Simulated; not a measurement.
# ZnGd6Ge, r2SCAN: a self-consistent calculation at fixed positions

Program: an electronic-structure code (development build), plane waves with its own PAW datasets. The cell is a known structure type with other elements put in, at an estimated volume. It was generated, and needn't be a real material.

## Input

Lengths are in Å, energies in eV and positions fractional. Keys for the starting density, mixing and convergence are left out.

```yaml
crystal:
  lattice:
    - [6.625559, 0.0, 0.0]
    - [-3.31278, 5.737904, 0.0]
    - [-3.31278, 1.912635, 5.843512]
  atoms:
    - { symbol: Zn, position: [0.5, 0.5, 0.5] }
    - { symbol: Gd, position: [0.421, 0.981, 0.249] }
    - { symbol: Gd, position: [0.019, 0.191, 0.249] }
    - { symbol: Gd, position: [0.809, 0.579, 0.249] }
    - { symbol: Gd, position: [0.579, 0.019, 0.751] }
    - { symbol: Gd, position: [0.981, 0.809, 0.751] }
    - { symbol: Gd, position: [0.191, 0.421, 0.751] }
    - { symbol: Ge, position: [0.0, 0.0, 0.0] }
kpoints:
  mp_grid: { grid: [4, 4, 3], shift: [0.0, 0.0, 0.0] }
magnetization:
  spin_polarized: false
scf:
  occupations: { method: fermi_dirac }
  lower_state_search: standard
hamiltonian:
  pseudopotentials: { kind: paw }
  xc: r2scan
basis:
  ecutwfc: 500
```

## Result

- Free energy: -63655.5014 eV per cell, -7956.9377 eV per atom (its zero depends on the PAW datasets)
- Energy extrapolated to zero smearing: -63655.1896 eV per cell
- Valence electrons: 134
- k-points at the start of the run: 26
- Spin: not polarised

Electrons near each atom are the smooth valence density's integral over a sphere (radii in Å: Zn 1.40, Gd 1.40, Ge 1.40). The spheres may overlap, only waves up to 11 Å⁻¹ are summed, and the values aren't ionic charges.

| Atom | Electrons |
|---|---|
| Zn 1 | 11.30 |
| Gd 2 | 16.02 |
| Gd 3 | 16.02 |
| Gd 4 | 16.02 |
| Gd 5 | 16.02 |
| Gd 6 | 16.02 |
| Gd 7 | 16.02 |
| Ge 8 | 14.02 |

Long-wave Fourier components of the smooth valence density, as its integral over the cell times exp(-iG·r), in electrons:

| h k l | d, Å | Re | Im |
|---|---|---|---|
| 0 0 1 | 5.843 | 2.33 | 0.00 |
| 0 1 0 | 5.453 | 15.9 | 0.00 |
| 1 0 0 | 5.453 | 15.9 | 0.00 |
| 1 -1 -1 | 5.453 | 15.9 | 0.00 |
| 0 1 1 | 4.801 | 13.1 | 0.00 |
| 1 -1 0 | 4.801 | 13.1 | 0.00 |
| 1 0 -1 | 4.801 | 13.1 | 0.00 |
| 0 1 -1 | 3.483 | 27.7 | 0.00 |
| 1 0 1 | 3.483 | 27.7 | 0.00 |
| 1 -1 -2 | 3.483 | 27.7 | 0.00 |
| 1 1 0 | 3.313 | -10.8 | 0.00 |
| 1 -2 -1 | 3.313 | -10.8 | 0.00 |
| 2 -1 -1 | 3.313 | -10.8 | 0.00 |
| 0 1 2 | 2.992 | -8.63 | 0.00 |

This state isn't known to be the ground state.
